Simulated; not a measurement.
# Cl8Li6Rh, r2SCAN: a self-consistent calculation at fixed positions

Program: an electronic-structure code (development build), plane waves with its own PAW datasets. The cell is a known structure type with other elements put in, then strained and with its atoms displaced. It was generated, and needn't be a real material.

## Input

Lengths are in Å, energies in eV and positions fractional. Keys for the starting density, mixing and convergence are left out.

```yaml
crystal:
  lattice:
    - [0.039241, 5.189097, 5.13809]
    - [5.15214, 0.030284, 5.147047]
    - [5.16551, 5.211424, 0.016914]
  atoms:
    - { symbol: Cl, position: [0.811971, 0.192612, 0.226724] }
    - { symbol: Cl, position: [0.213802, 0.733156, 0.219163] }
    - { symbol: Cl, position: [0.254413, 0.758952, 0.732809] }
    - { symbol: Cl, position: [0.779663, 0.184863, 0.834206] }
    - { symbol: Cl, position: [0.259389, 0.29228, 0.713163] }
    - { symbol: Cl, position: [0.759783, 0.78973, 0.220052] }
    - { symbol: Cl, position: [0.238204, 0.263755, 0.238247] }
    - { symbol: Cl, position: [0.799502, 0.744337, 0.724705] }
    - { symbol: Li, position: [0.542291, 0.953999, 0.999447] }
    - { symbol: Li, position: [0.47694, 0.995183, 0.519111] }
    - { symbol: Li, position: [0.936247, 0.53812, 0.477351] }
    - { symbol: Li, position: [0.997748, 0.470484, 0.997426] }
    - { symbol: Li, position: [0.551262, 0.504686, 0.973594] }
    - { symbol: Li, position: [0.945759, 0.072915, 0.48996] }
    - { symbol: Rh, position: [0.028802, 0.019413, 0.957773] }
kpoints:
  mp_grid: { grid: [3, 3, 3], shift: [0.0, 0.5, 0.0] }
magnetization:
  spin_polarized: false
scf:
  occupations: { method: fermi_dirac, width: 0.1123 }
  lower_state_search: "off"
hamiltonian:
  pseudopotentials: { kind: paw }
  xc: r2scan
basis:
  ecutwfc: 500
```

## Result

- Free energy: -16337.5478 eV per cell, -1089.1699 eV per atom (its zero depends on the PAW datasets)
- Energy extrapolated to zero smearing: -16337.4786 eV per cell
- Valence electrons: 91
- k-points at the start of the run: 14
- Spin: not polarised

Electrons near each atom are the smooth valence density's integral over a sphere (radii in Å: Cl 1.28, Li 1.40, Rh 1.40). The spheres may overlap, only waves up to 11 Å⁻¹ are summed, and the values aren't ionic charges.

| Atom | Electrons |
|---|---|
| Cl 1 | 6.37 |
| Cl 2 | 6.31 |
| Cl 3 | 6.25 |
| Cl 4 | 6.69 |
| Cl 5 | 6.24 |
| Cl 6 | 6.31 |
| Cl 7 | 6.26 |
| Cl 8 | 6.29 |
| Li 9 | 2.65 |
| Li 10 | 2.61 |
| Li 11 | 2.76 |
| Li 12 | 2.74 |
| Li 13 | 2.59 |
| Li 14 | 2.79 |
| Rh 15 | 16.67 |

Long-wave Fourier components of the smooth valence density, as its integral over the cell times exp(-iG·r), in electrons:

| h k l | d, Å | Re | Im |
|---|---|---|---|
| 1 1 1 | 5.983 | 19.2 | 0.00 |
| 0 0 1 | 5.957 | 17.9 | 3.29 |
| 0 1 0 | 5.937 | 17.8 | -1.02 |
| 1 0 0 | 5.923 | 21.3 | -0.74 |
| 1 0 1 | 5.185 | 11.9 | 2.37 |
| 0 1 1 | 5.139 | 10.1 | -0.78 |
| 1 1 0 | 5.134 | 9.08 | 0.90 |
| 1 1 2 | 3.669 | 11.0 | 1.85 |
| 2 1 1 | 3.651 | 9.12 | -4.24 |
| 0 1 -1 | 3.645 | 9.93 | -4.36 |
| 1 2 1 | 3.641 | 8.48 | 3.61 |
| 1 -1 0 | 3.631 | 9.85 | 5.94 |
| 1 0 -1 | 3.623 | 7.69 | 0.53 |
| 2 1 2 | 3.133 | 6.59 | -0.19 |

This state isn't known to be the ground state.
